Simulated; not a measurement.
# F6IrSn, r2SCAN0: a self-consistent calculation at fixed positions

Program: an electronic-structure code (development build), plane waves with its own PAW datasets. The cell is a known structure type with other elements put in, then strained and with its atoms displaced. It was generated, and needn't be a real material.

## Input

Lengths are in Å, energies in eV and positions fractional. Keys for the starting density, mixing and convergence are left out.

```yaml
crystal:
  lattice:
    - [5.279825, 0.020242, -0.022965]
    - [-2.622383, 4.527879, 0.004869]
    - [-0.032154, -3.032136, 4.678185]
  atoms:
    - { symbol: F, position: [0.410664, 0.208228, 0.240012] }
    - { symbol: F, position: [0.019529, 0.445398, 0.247186] }
    - { symbol: F, position: [0.788786, 0.785282, 0.244488] }
    - { symbol: F, position: [0.565346, 0.780973, 0.755249] }
    - { symbol: F, position: [0.969261, 0.548486, 0.741606] }
    - { symbol: F, position: [0.175476, 0.176949, 0.743902] }
    - { symbol: Ir, position: [0.50921, 0.00391, 0.507043] }
    - { symbol: Sn, position: [0.998701, 0.005856, 0.019328] }
kpoints:
  mp_grid: { grid: [3, 3, 2], shift: [0, 0, 0] }
magnetization:
  spin_polarized: false
scf:
  occupations: { method: fermi_dirac, width: 0.0143 }
hamiltonian:
  pseudopotentials: { kind: paw }
  xc: r2scan0
basis:
  ecutwfc: 500
```

## Result

The hybrid ran on the mesh above. Its free energy and density were then corrected to a 4×5×4 mesh, by adding the change that an r2SCAN run showed between the two meshes.

- Free energy: -22834.4822 eV per cell, -2854.3103 eV per atom (its zero depends on the PAW datasets)
- Valence electrons: 73
- k-points at the start of the run: 10
- Spin: not polarised

Electrons near each atom are the smooth valence density's integral over a sphere (radii in Å: F 0.96, Ir 1.40, Sn 1.40). The spheres may overlap, only waves up to 11 Å⁻¹ are summed, and the values aren't ionic charges.

| Atom | Electrons |
|---|---|
| F 1 | 6.75 |
| F 2 | 6.73 |
| F 3 | 6.71 |
| F 4 | 6.71 |
| F 5 | 6.71 |
| F 6 | 6.70 |
| Ir 7 | 15.11 |
| Sn 8 | 12.39 |

Long-wave Fourier components of the smooth valence density, as its integral over the cell times exp(-iG·r), in electrons:

| h k l | d, Å | Re | Im |
|---|---|---|---|
| 0 0 1 | 4.674 | -2.40 | -0.61 |
| 1 0 0 | 4.341 | 3.07 | 0.90 |
| 1 -1 0 | 4.334 | 2.05 | 0.75 |
| 0 1 -1 | 4.321 | 1.97 | -0.23 |
| 1 0 -1 | 3.849 | 16.5 | 0.47 |
| 1 -1 1 | 3.805 | 15.1 | -1.97 |
| 0 1 0 | 3.804 | 16.3 | -0.29 |
| 1 -1 -1 | 2.785 | 22.1 | 1.71 |
| 0 1 -2 | 2.778 | 21.4 | 1.48 |
| 1 0 1 | 2.771 | 19.1 | -0.95 |
| 2 -1 0 | 2.640 | 4.52 | -1.25 |
| 1 1 -1 | 2.634 | 3.41 | -1.66 |
| 1 -2 1 | 2.616 | -0.41 | -0.13 |
| 1 0 -2 | 2.401 | -5.17 | 2.03 |

This state isn't known to be the ground state.
